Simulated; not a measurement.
# K2PdC2, PBE: a self-consistent calculation at fixed positions

Program: an electronic-structure code (development build), plane waves with its own PAW datasets. The cell is a known structure type with other elements put in, at an estimated volume. It was generated, and needn't be a real material.

## Input

Lengths are in Å, energies in eV and positions fractional. Keys for the starting density, mixing and convergence are left out.

```yaml
crystal:
  lattice:
    - [2.759527, 4.779641, 0.0]
    - [-2.759527, 4.779641, 0.0]
    - [0.0, 0.0, 5.199115]
  atoms:
    - { symbol: K, position: [0.3333, 0.3334, 0.2736] }
    - { symbol: K, position: [0.6667, 0.6666, 0.7264] }
    - { symbol: Pd, position: [0.0, 0.0, 0.0] }
    - { symbol: C, position: [0.0, 0.0, 0.3811] }
    - { symbol: C, position: [0.0, 0.0, 0.6189] }
kpoints:
  mp_grid: { grid: [4, 4, 4], shift: [0.0, 0.0, 0.5] }
magnetization:
  spin_polarized: false
scf:
  occupations: { method: fermi_dirac }
  lower_state_search: "off"
hamiltonian:
  pseudopotentials: { kind: paw }
  xc: pbe
basis:
  ecutwfc: 420
```

## Result

- Free energy: -10550.1523 eV per cell, -2110.0305 eV per atom (its zero depends on the PAW datasets)
- Energy extrapolated to zero smearing: -10550.1522 eV per cell
- Valence electrons: 44
- k-points at the start of the run: 20
- Spin: not polarised

Electrons near each atom are the smooth valence density's integral over a sphere (radii in Å: K 1.40, Pd 1.40, C 1.06). The spheres may overlap, only waves up to 11 Å⁻¹ are summed, and the values aren't ionic charges.

| Atom | Electrons |
|---|---|
| K 1 | 7.82 |
| K 2 | 7.82 |
| Pd 3 | 17.57 |
| C 4 | 4.34 |
| C 5 | 4.34 |

Long-wave Fourier components of the smooth valence density, as its integral over the cell times exp(-iG·r), in electrons:

| h k l | d, Å | Re | Im |
|---|---|---|---|
| 0 0 1 | 5.199 | 8.45 | 0.00 |
| 1 0 0 | 4.780 | 15.0 | 0.00 |
| 1 1 0 | 4.780 | 15.0 | 0.00 |
| 0 1 0 | 4.780 | 15.0 | 0.00 |
| 1 0 -1 | 3.519 | 19.7 | 0.00 |
| 1 1 1 | 3.519 | 19.7 | 0.00 |
| 0 1 -1 | 3.519 | 19.7 | 0.00 |
| 2 1 0 | 2.760 | 24.2 | 0.00 |
| 1 -1 0 | 2.760 | 24.2 | 0.00 |
| 1 2 0 | 2.760 | 24.2 | 0.00 |
| 0 0 2 | 2.600 | 2.21 | 0.00 |
| 2 1 1 | 2.438 | 5.75 | 0.00 |
| 2 1 -1 | 2.438 | 5.75 | 0.00 |
| 1 -1 1 | 2.438 | 5.75 | 0.00 |

This state isn't known to be the ground state.
